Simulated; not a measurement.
# Be2Na4O4, PBE: a self-consistent calculation at fixed positions

Program: an electronic-structure code (development build), plane waves with its own PAW datasets. The cell is a known structure type with other elements put in, at an estimated volume. It was generated, and needn't be a real material.

## Input

Lengths are in Å, energies in eV and positions fractional. Keys for the starting density, mixing and convergence are left out.

```yaml
crystal:
  lattice:
    - [2.78897, 0.0, 0.0]
    - [1.394485, -5.014213, 0.0]
    - [0.0, 0.0, -8.188892]
  atoms:
    - { symbol: Be, position: [0.1219, 0.7562, 0.0] }
    - { symbol: Be, position: [0.8781, 0.2438, 0.5] }
    - { symbol: Na, position: [0.3944, 0.2112, 0.1526] }
    - { symbol: Na, position: [0.6056, 0.7888, 0.6526] }
    - { symbol: Na, position: [0.1479, 0.7042, 0.3306] }
    - { symbol: Na, position: [0.8521, 0.2958, 0.8306] }
    - { symbol: O, position: [0.4799, 0.0402, 0.4099] }
    - { symbol: O, position: [0.5201, 0.9598, 0.9099] }
    - { symbol: O, position: [0.2795, 0.441, 0.5922] }
    - { symbol: O, position: [0.7205, 0.559, 0.0922] }
kpoints:
  mp_grid: { grid: [7, 4, 3], shift: [0.5, 0.0, 0.0] }
magnetization:
  spin_polarized: false
scf:
  occupations: { method: gaussian, width: 0.1346 }
  lower_state_search: "off"
hamiltonian:
  pseudopotentials: { kind: paw }
  xc: pbe
basis:
  ecutwfc: 420
```

## Result

- Free energy: -8405.8088 eV per cell, -840.5809 eV per atom (its zero depends on the PAW datasets)
- Energy extrapolated to zero smearing: -8405.8088 eV per cell
- Valence electrons: 64
- k-points at the start of the run: 30
- Spin: not polarised

Electrons near each atom are the smooth valence density's integral over a sphere (radii in Å: Be 1.31, Na 1.40, O 0.95). The spheres may overlap, only waves up to 11 Å⁻¹ are summed, and the values aren't ionic charges.

| Atom | Electrons |
|---|---|
| Be 1 | 2.34 |
| Be 2 | 2.34 |
| Na 3 | 8.55 |
| Na 4 | 8.55 |
| Na 5 | 8.49 |
| Na 6 | 8.49 |
| O 7 | 5.66 |
| O 8 | 5.66 |
| O 9 | 5.65 |
| O 10 | 5.65 |

Long-wave Fourier components of the smooth valence density, as its integral over the cell times exp(-iG·r), in electrons:

| h k l | d, Å | Re | Im |
|---|---|---|---|
| 0 1 0 | 5.014 | -0.15 | 0.00 |
| 0 1 1 | 4.276 | 1.38 | -7.98 |
| 0 1 -1 | 4.276 | -1.38 | -7.98 |
| 0 0 2 | 4.094 | -2.30 | -1.47 |
| 0 1 2 | 3.171 | 1.35 | 10.3 |
| 0 1 -2 | 3.171 | 1.35 | -10.3 |
| 1 0 0 | 2.687 | -12.0 | 0.00 |
| 1 1 0 | 2.687 | -12.0 | 0.00 |
| 1 0 1 | 2.553 | -11.2 | 7.60 |
| 1 0 -1 | 2.553 | 11.2 | 7.60 |
| 1 1 1 | 2.553 | 11.2 | -7.60 |
| 1 1 -1 | 2.553 | -11.2 | -7.60 |
| 0 2 0 | 2.507 | -8.97 | 0.00 |
| 0 1 3 | 2.397 | -2.83 | 22.4 |

This state isn't known to be the ground state.
